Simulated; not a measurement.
# Pt2Mn6, r2SCAN: a self-consistent calculation at fixed positions

Program: an electronic-structure code (development build), plane waves with its own PAW datasets. The cell is strained, with displaced atoms. It was generated, and needn't be a real material.

## Input

Lengths are in Å, energies in eV and positions fractional. Keys for the starting density, mixing and convergence are left out.

```yaml
crystal:
  lattice:
    - [7.622899, 0.032405, -0.117727]
    - [0.016202, 3.915506, -0.041632]
    - [-0.058864, -0.041632, 3.866126]
  atoms:
    - { symbol: Pt, position: [0.034959, 0.973255, 0.009607] }
    - { symbol: Pt, position: [0.471399, 0.950044, 0.920217] }
    - { symbol: Mn, position: [0.974912, 0.502224, 0.467894] }
    - { symbol: Mn, position: [0.519405, 0.508768, 0.56336] }
    - { symbol: Mn, position: [0.258903, 0.983538, 0.508567] }
    - { symbol: Mn, position: [0.792328, 0.079761, 0.521789] }
    - { symbol: Mn, position: [0.279425, 0.513961, 0.010685] }
    - { symbol: Mn, position: [0.735162, 0.511681, 0.993055] }
kpoints:
  mp_grid: { grid: [3, 5, 5], shift: [0.5, 0.5, 0.0] }
magnetization:
  spin_polarized: false
scf:
  occupations: { method: fermi_dirac }
  lower_state_search: "off"
hamiltonian:
  pseudopotentials: { kind: paw }
  xc: r2scan
basis:
  ecutwfc: 500
```

## Result

- Free energy: -48489.5609 eV per cell, -6061.1951 eV per atom (its zero depends on the PAW datasets)
- Energy extrapolated to zero smearing: -48489.3261 eV per cell
- Valence electrons: 126
- k-points at the start of the run: 38
- Spin: not polarised

Electrons near each atom are the smooth valence density's integral over a sphere (radii in Å: Pt 1.40, Mn 1.40). The spheres may overlap, only waves up to 11 Å⁻¹ are summed, and the values aren't ionic charges.

| Atom | Electrons |
|---|---|
| Pt 1 | 17.08 |
| Pt 2 | 17.43 |
| Mn 3 | 14.60 |
| Mn 4 | 14.89 |
| Mn 5 | 14.81 |
| Mn 6 | 14.61 |
| Mn 7 | 14.74 |
| Mn 8 | 14.53 |

Long-wave Fourier components of the smooth valence density, as the integral over the cell of the density times exp(-iG·r), in electrons:

| h k l | d, Å | Re | Im |
|---|---|---|---|
| 1 0 0 | 7.620 | -1.16 | -2.93 |
| 0 1 0 | 3.915 | 0.29 | 4.52 |
| 0 0 1 | 3.864 | 2.13 | 9.75 |
| 2 0 0 | 3.810 | 2.13 | 9.26 |
| 1 1 0 | 3.493 | 13.2 | -13.7 |
| 1 0 -1 | 3.490 | -3.23 | 5.70 |
| 1 -1 0 | 3.471 | -2.12 | -5.76 |
| 1 0 1 | 3.405 | -6.00 | -19.4 |
| 0 1 -1 | 2.780 | -0.05 | 5.06 |
| 2 0 -1 | 2.755 | -0.57 | -10.6 |
| 2 1 0 | 2.741 | 2.32 | 8.79 |
| 0 1 1 | 2.721 | -2.05 | 12.9 |
| 2 -1 0 | 2.720 | -1.32 | -4.35 |
| 2 0 1 | 2.672 | -2.34 | -2.04 |

This state isn't known to be the ground state. Spin polarisation was switched off, and a magnetic state may lie much lower.
